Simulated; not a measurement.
# Ho2Ag2, PBE: a self-consistent calculation at fixed positions

Program: an electronic-structure code (development build), plane waves with its own PAW datasets. The cell matches entry 1509378 of the Crystallography Open Database, at 1.011 times its volume per atom.

## Input

Lengths are in Å, energies in eV and positions fractional. Keys for the starting density, mixing and convergence are left out.

```yaml
crystal:
  lattice:
    - [3.60459444, 3.60459444, 0.0]
    - [0.0, 3.60459444, 3.60459444]
    - [3.60459444, 0.0, 3.60459444]
  atoms:
    - { symbol: Ho, position: [0.25, 0.25, 0.25], spin: 4.0 }
    - { symbol: Ho, position: [0.75, 0.75, 0.75], spin: -4.0 }
    - { symbol: Ag, position: [0.0, 0.0, 0.0], spin: 0.0 }
    - { symbol: Ag, position: [0.5, 0.5, 0.5], spin: 0.0 }
kpoints:
  mp_grid: { grid: [4, 4, 4], shift: [0.0, 0.0, 0.0] }
magnetization:
  spin_polarized: true
scf:
  occupations: { method: fermi_dirac }
hamiltonian:
  pseudopotentials: { kind: paw }
  xc: pbe
basis:
  ecutwfc: 420
```

## Result

- Free energy: -37821.2238 eV per cell, -9455.3059 eV per atom (its zero depends on the PAW datasets)
- Energy extrapolated to zero smearing: -37821.1108 eV per cell
- Valence electrons: 80
- k-points at the start of the run: 36 (the crystal's symmetry wasn't imposed)
- Spin: collinear
- Total spin moment of the cell: about 0.0 μB

Electrons near each atom are the smooth valence density's integral over a sphere (radii in Å: Ho 1.40, Ag 1.40). The spheres may overlap, only waves up to 11 Å⁻¹ are summed, and the values aren't ionic charges. The spin moments are the program's own, from other spheres that don't overlap.

| Atom | Electrons | Spin moment, μB |
|---|---|---|
| Ho 1 | 18.86 | 3.54 |
| Ho 2 | 18.86 | -3.54 |
| Ag 3 | 18.15 | 0.00 |
| Ag 4 | 18.15 | 0.00 |

Long-wave Fourier components of the smooth valence density, as its integral over the cell times exp(-iG·r), in electrons:

| h k l | d, Å | Re | Im |
|---|---|---|---|
| 0 1 1 | 3.605 | -1.76 | 0.00 |
| 1 0 1 | 3.605 | -1.76 | 0.00 |
| 1 1 0 | 3.605 | -1.76 | 0.00 |
| 0 1 -1 | 2.549 | 45.9 | 0.00 |
| 1 0 -1 | 2.549 | 45.9 | 0.00 |
| 1 1 2 | 2.549 | 45.9 | 0.00 |
| 1 2 1 | 2.549 | 45.9 | 0.00 |
| 1 -1 0 | 2.549 | 45.9 | 0.00 |
| 2 1 1 | 2.549 | 45.9 | 0.00 |
| 0 0 2 | 2.081 | -2.38 | 0.00 |
| 0 2 0 | 2.081 | -2.37 | 0.00 |
| 2 0 0 | 2.081 | -2.37 | 0.00 |
| 2 2 2 | 2.081 | -2.37 | 0.00 |
| 0 2 2 | 1.802 | 30.6 | 0.00 |

This state isn't known to be the ground state. An open f shell has many self-consistent states, and a run often ends in a higher one.
